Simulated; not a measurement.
# Na8Bi8, a composed functional: a self-consistent calculation at fixed positions

Program: an electronic-structure code (development build), plane waves with its own PAW datasets. The cell is a known structure type with other elements put in, then strained and with its atoms displaced. It was generated, and needn't be a real material.

## Input

Lengths are in Å, energies in eV and positions fractional. Keys for the starting density, mixing and convergence are left out.

```yaml
crystal:
  lattice:
    - [4.711746, 3.724337, -0.057397]
    - [4.695897, -3.705179, -0.048272]
    - [0.129394, 0.013507, -11.313971]
  atoms:
    - { symbol: Na, position: [0.118429, 0.896502, 0.728715] }
    - { symbol: Na, position: [0.923759, 0.06058, 0.205511] }
    - { symbol: Na, position: [0.632349, 0.357218, 0.713437] }
    - { symbol: Na, position: [0.336732, 0.678994, 0.231144] }
    - { symbol: Na, position: [0.353743, 0.155352, 0.550586] }
    - { symbol: Na, position: [0.587186, 0.884223, 0.062107] }
    - { symbol: Na, position: [0.869392, 0.57899, 0.553416] }
    - { symbol: Na, position: [0.137876, 0.428409, 0.036914] }
    - { symbol: Bi, position: [0.068129, 0.884822, 0.992737] }
    - { symbol: Bi, position: [0.930265, 0.102963, 0.484109] }
    - { symbol: Bi, position: [0.664988, 0.329122, 0.980842] }
    - { symbol: Bi, position: [0.336092, 0.657318, 0.500514] }
    - { symbol: Bi, position: [0.399043, 0.179039, 0.299999] }
    - { symbol: Bi, position: [0.584419, 0.861799, 0.804989] }
    - { symbol: Bi, position: [0.881284, 0.620053, 0.273472] }
    - { symbol: Bi, position: [0.093792, 0.373001, 0.774904] }
kpoints:
  mp_grid: { grid: [3, 3, 2], shift: [0.5, 0.5, 0.0] }
magnetization:
  spin_polarized: false
scf:
  occupations: { method: fermi_dirac }
  lower_state_search: "off"
hamiltonian:
  pseudopotentials: { kind: paw }
  xc: { exchange: { slater: 0.65, pbe: 0.35 }, correlation: pbesol }
basis:
  ecutwfc: 420
```

## Result

- Free energy: -108921.3593 eV per cell, -6807.5850 eV per atom (its zero depends on the PAW datasets)
- Energy extrapolated to zero smearing: -108921.2064 eV per cell
- Valence electrons: 192
- k-points at the start of the run: 10
- Spin: not polarised

Electrons near each atom are the smooth valence density's integral over a sphere (radii in Å: Na 1.40, Bi 1.40). The spheres may overlap, only waves up to 11 Å⁻¹ are summed, and the values aren't ionic charges.

| Atom | Electrons |
|---|---|
| Na 1 | 8.50 |
| Na 2 | 8.54 |
| Na 3 | 8.45 |
| Na 4 | 8.47 |
| Na 5 | 8.53 |
| Na 6 | 8.48 |
| Na 7 | 8.46 |
| Na 8 | 8.47 |
| Bi 9 | 12.94 |
| Bi 10 | 12.86 |
| Bi 11 | 12.83 |
| Bi 12 | 12.87 |
| Bi 13 | 12.82 |
| Bi 14 | 12.82 |
| Bi 15 | 12.85 |
| Bi 16 | 12.88 |

Long-wave Fourier components of the smooth valence density, as its integral over the cell times exp(-iG·r), in electrons:

| h k l | d, Å | Re | Im |
|---|---|---|---|
| 0 0 1 | 11.312 | 0.82 | 1.19 |
| 1 0 0 | 5.842 | 11.0 | -4.57 |
| 0 1 0 | 5.818 | 3.70 | -0.01 |
| 0 0 2 | 5.656 | 1.67 | -2.06 |
| 1 0 1 | 5.224 | -1.55 | 9.26 |
| 0 1 1 | 5.200 | 9.57 | 1.27 |
| 1 0 -1 | 5.157 | 1.71 | 11.5 |
| 0 1 -1 | 5.149 | -1.23 | 5.78 |
| 1 1 0 | 4.703 | 2.47 | 0.67 |
| 1 1 1 | 4.378 | 10.9 | 6.15 |
| 1 1 -1 | 4.308 | -11.3 | 5.59 |
| 1 0 2 | 4.096 | 2.63 | -4.44 |
| 0 1 2 | 4.080 | 5.42 | -0.67 |
| 1 0 -2 | 4.032 | 4.88 | 4.09 |

This state isn't known to be the ground state.
